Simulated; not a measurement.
# Li3IBi2, PBE: a self-consistent calculation at fixed positions

Program: an electronic-structure code (development build), plane waves with its own PAW datasets. The cell is a known structure type with other elements put in, then strained and with its atoms displaced. It was generated, and needn't be a real material.

## Input

Lengths are in Å, energies in eV and positions fractional. Keys for the starting density, mixing and convergence are left out.

```yaml
crystal:
  lattice:
    - [2.332047, 4.175215, -0.003393]
    - [-2.33378, 4.176215, 0.014401]
    - [-0.028342, 0.010123, 7.974002]
  atoms:
    - { symbol: Li, position: [0.378444, 0.317045, 0.64185] }
    - { symbol: Li, position: [0.64344, 0.652539, 0.355448] }
    - { symbol: Li, position: [0.068332, 0.912785, 0.503742] }
    - { symbol: I, position: [0.010148, 0.010165, 0.968359] }
    - { symbol: Bi, position: [0.307612, 0.306617, 0.264319] }
    - { symbol: Bi, position: [0.664234, 0.657926, 0.745633] }
kpoints:
  mp_grid: { grid: [5, 5, 3], shift: [0.5, 0.5, 0.0] }
magnetization:
  spin_polarized: false
scf:
  occupations: { method: cold, width: 0.0209 }
  lower_state_search: "off"
hamiltonian:
  pseudopotentials: { kind: paw }
  xc: pbe
basis:
  ecutwfc: 420
```

## Result

- Free energy: -32920.3337 eV per cell, -5486.7223 eV per atom (its zero depends on the PAW datasets)
- Energy extrapolated to zero smearing: -32920.3337 eV per cell
- Valence electrons: 56
- k-points at the start of the run: 38
- Spin: not polarised

Electrons near each atom are the smooth valence density's integral over a sphere (radii in Å: Li 1.40, I 1.40, Bi 1.40). The spheres may overlap, only waves up to 11 Å⁻¹ are summed, and the values aren't ionic charges.

| Atom | Electrons |
|---|---|
| Li 1 | 2.69 |
| Li 2 | 2.69 |
| Li 3 | 2.52 |
| I 4 | 14.99 |
| Bi 5 | 12.82 |
| Bi 6 | 12.83 |

Long-wave Fourier components of the smooth valence density, as its integral over the cell times exp(-iG·r), in electrons:

| h k l | d, Å | Re | Im |
|---|---|---|---|
| 0 0 1 | 7.974 | 7.60 | 3.10 |
| 1 1 0 | 4.176 | 0.87 | -3.90 |
| 0 1 0 | 4.074 | 2.95 | -0.89 |
| 1 0 0 | 4.072 | 2.57 | -2.29 |
| 0 0 2 | 3.987 | -7.54 | 5.92 |
| 1 1 1 | 3.703 | 23.2 | 3.30 |
| 1 1 -1 | 3.695 | -1.12 | -7.30 |
| 0 1 1 | 3.639 | -2.46 | -0.36 |
| 1 0 -1 | 3.634 | 26.2 | -0.06 |
| 1 0 1 | 3.619 | -2.61 | 1.28 |
| 0 1 -1 | 3.617 | 25.2 | -1.77 |
| 1 1 2 | 2.887 | 22.3 | 3.86 |
| 1 1 -2 | 2.880 | 17.2 | -1.86 |
| 0 1 2 | 2.860 | 16.2 | 4.12 |

This state isn't known to be the ground state.
